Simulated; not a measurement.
# As5Ge5, PBE: a self-consistent calculation at fixed positions

Program: an electronic-structure code (development build), plane waves with its own PAW datasets. The cell is a slab in vacuum. It was generated, and needn't be a real material.

## Input

Lengths are in Å, energies in eV and positions fractional. Keys for the starting density, mixing and convergence are left out.

```yaml
crystal:
  lattice:
    - [3.633256, 0.0, 0.0]
    - [-1.837856, 3.456861, 0.0]
    - [0.0, 0.0, 31.9362364]
  atoms:
    - { symbol: As, position: [0.485724, 0.316764, 0.28490326] }
    - { symbol: As, position: [0.796245, 0.866833, 0.38356852] }
    - { symbol: As, position: [0.091166, 0.42988, 0.48151961] }
    - { symbol: As, position: [0.391467, 0.999904, 0.57481202] }
    - { symbol: As, position: [0.713026, 0.606016, 0.67163704] }
    - { symbol: Ge, position: [0.214688, 0.714296, 0.32796811] }
    - { symbol: Ge, position: [0.504822, 0.308829, 0.42577783] }
    - { symbol: Ge, position: [0.821103, 0.844282, 0.51742824] }
    - { symbol: Ge, position: [0.109412, 0.431154, 0.6137999] }
    - { symbol: Ge, position: [0.383625, 0.039669, 0.71509674] }
kpoints:
  mp_grid: { grid: [6, 5, 1], shift: [0.5, 0.5, 0.0] }
magnetization:
  spin_polarized: false
scf:
  occupations: { method: fermi_dirac }
hamiltonian:
  pseudopotentials: { kind: paw }
  xc: pbe
basis:
  ecutwfc: 420
```

## Result

- Free energy: -45753.6197 eV per cell, -4575.3620 eV per atom (its zero depends on the PAW datasets)
- Energy extrapolated to zero smearing: -45753.5616 eV per cell
- Valence electrons: 145
- k-points at the start of the run: 15
- Spin: not polarised

Electrons near each atom are the smooth valence density's integral over a sphere (radii in Å: As 1.40, Ge 1.40). The spheres may overlap, only waves up to 11 Å⁻¹ are summed, and the values aren't ionic charges.

| Atom | Electrons |
|---|---|
| As 1 | 13.87 |
| As 2 | 14.16 |
| As 3 | 14.29 |
| As 4 | 14.21 |
| As 5 | 14.11 |
| Ge 6 | 12.92 |
| Ge 7 | 13.00 |
| Ge 8 | 13.06 |
| Ge 9 | 12.98 |
| Ge 10 | 12.69 |

Long-wave Fourier components of the smooth valence density, as its integral over the cell times exp(-iG·r), in electrons:

| h k l | d, Å | Re | Im |
|---|---|---|---|
| 0 0 1 | 31.936 | -96.0 | -0.66 |
| 0 0 2 | 15.968 | 6.54 | 0.13 |
| 0 0 3 | 10.645 | 29.6 | 0.78 |
| 0 0 4 | 7.984 | -3.04 | -0.65 |
| 0 0 5 | 6.387 | -20.4 | -0.21 |
| 0 0 6 | 5.323 | 5.04 | 0.50 |
| 0 0 7 | 4.562 | 15.5 | -0.41 |
| 0 0 8 | 3.992 | -4.93 | 1.23 |
| 0 0 9 | 3.549 | -21.0 | -2.84 |
| 0 1 0 | 3.457 | -4.30 | 2.43 |
| 0 1 1 | 3.437 | 1.39 | 2.69 |
| 0 1 -1 | 3.437 | 5.10 | -9.21 |
| 0 1 2 | 3.379 | -0.58 | 0.61 |
| 0 1 -2 | 3.379 | 1.92 | -0.05 |

This state isn't known to be the ground state.
